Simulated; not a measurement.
# K2Zn2Sb2, PBE: a self-consistent calculation at fixed positions

Program: an electronic-structure code (development build), plane waves with its own PAW datasets. The cell is strained, with displaced atoms. It was generated, and needn't be a real material. It carries a charge of -1 e.

## Input

Lengths are in Å, energies in eV and positions fractional. Keys for the starting density, mixing and convergence are left out.

```yaml
crystal:
  lattice:
    - [4.576309, -0.02249, -0.133889]
    - [-2.307632, 3.999681, 0.214014]
    - [-0.309656, 0.392758, 10.499011]
  atoms:
    - { symbol: K, position: [0.988477, 0.002132, 0.000168], spin: 0.1667 }
    - { symbol: K, position: [0.008575, 0.010112, 0.495061], spin: 0.1667 }
    - { symbol: Zn, position: [0.334299, 0.650598, 0.749422], spin: 0.1667 }
    - { symbol: Zn, position: [0.645418, 0.310894, 0.244131], spin: 0.1667 }
    - { symbol: Sb, position: [0.326258, 0.653679, 0.249679], spin: 0.1667 }
    - { symbol: Sb, position: [0.679079, 0.32306, 0.75478], spin: 0.1667 }
kpoints:
  mp_grid: { grid: [5, 5, 2], shift: [0.5, 0.0, 0.5] }
magnetization:
  spin_polarized: true
scf:
  occupations: { method: fermi_dirac, width: 0.0372 }
hamiltonian:
  pseudopotentials: { kind: paw }
  xc: pbe
basis:
  ecutwfc: 420
total_charge: -1.0
```

## Result

- Free energy: -22677.9901 eV per cell, -3779.6650 eV per atom (its zero depends on the PAW datasets)
- Energy extrapolated to zero smearing: -22677.9807 eV per cell
- Valence electrons: 73
- k-points at the start of the run: 25
- Spin: collinear, with every site's spin moment under 0.01 μB

Electrons near each atom are the smooth valence density's integral over a sphere (radii in Å: K 1.40, Zn 1.40, Sb 1.40). The spheres may overlap, only waves up to 11 Å⁻¹ are summed, and the values aren't ionic charges.

| Atom | Electrons |
|---|---|
| K 1 | 7.87 |
| K 2 | 7.87 |
| Zn 3 | 11.26 |
| Zn 4 | 11.26 |
| Sb 5 | 13.26 |
| Sb 6 | 13.26 |

Long-wave Fourier components of the smooth valence density, as the integral over the cell of the density times exp(-iG·r), in electrons:

| h k l | d, Å | Re | Im |
|---|---|---|---|
| 0 0 1 | 10.464 | 0.85 | -0.27 |
| 0 0 2 | 5.232 | -31.5 | 0.27 |
| 0 1 0 | 3.980 | -7.94 | -2.41 |
| 1 -1 0 | 3.975 | -8.29 | 2.16 |
| 1 0 0 | 3.952 | -8.18 | -0.40 |
| 1 -1 -1 | 3.829 | -1.34 | 0.73 |
| 0 1 1 | 3.815 | 1.56 | -1.18 |
| 1 0 -1 | 3.714 | 2.91 | 0.21 |
| 1 0 1 | 3.681 | -3.54 | 2.42 |
| 0 1 -1 | 3.632 | -1.81 | 0.53 |
| 1 -1 1 | 3.612 | 0.33 | -0.91 |
| 0 0 3 | 3.488 | -1.82 | -0.56 |
| 1 -1 -2 | 3.307 | 29.4 | -1.26 |
| 0 1 2 | 3.287 | 29.0 | 1.66 |

This state isn't known to be the ground state.
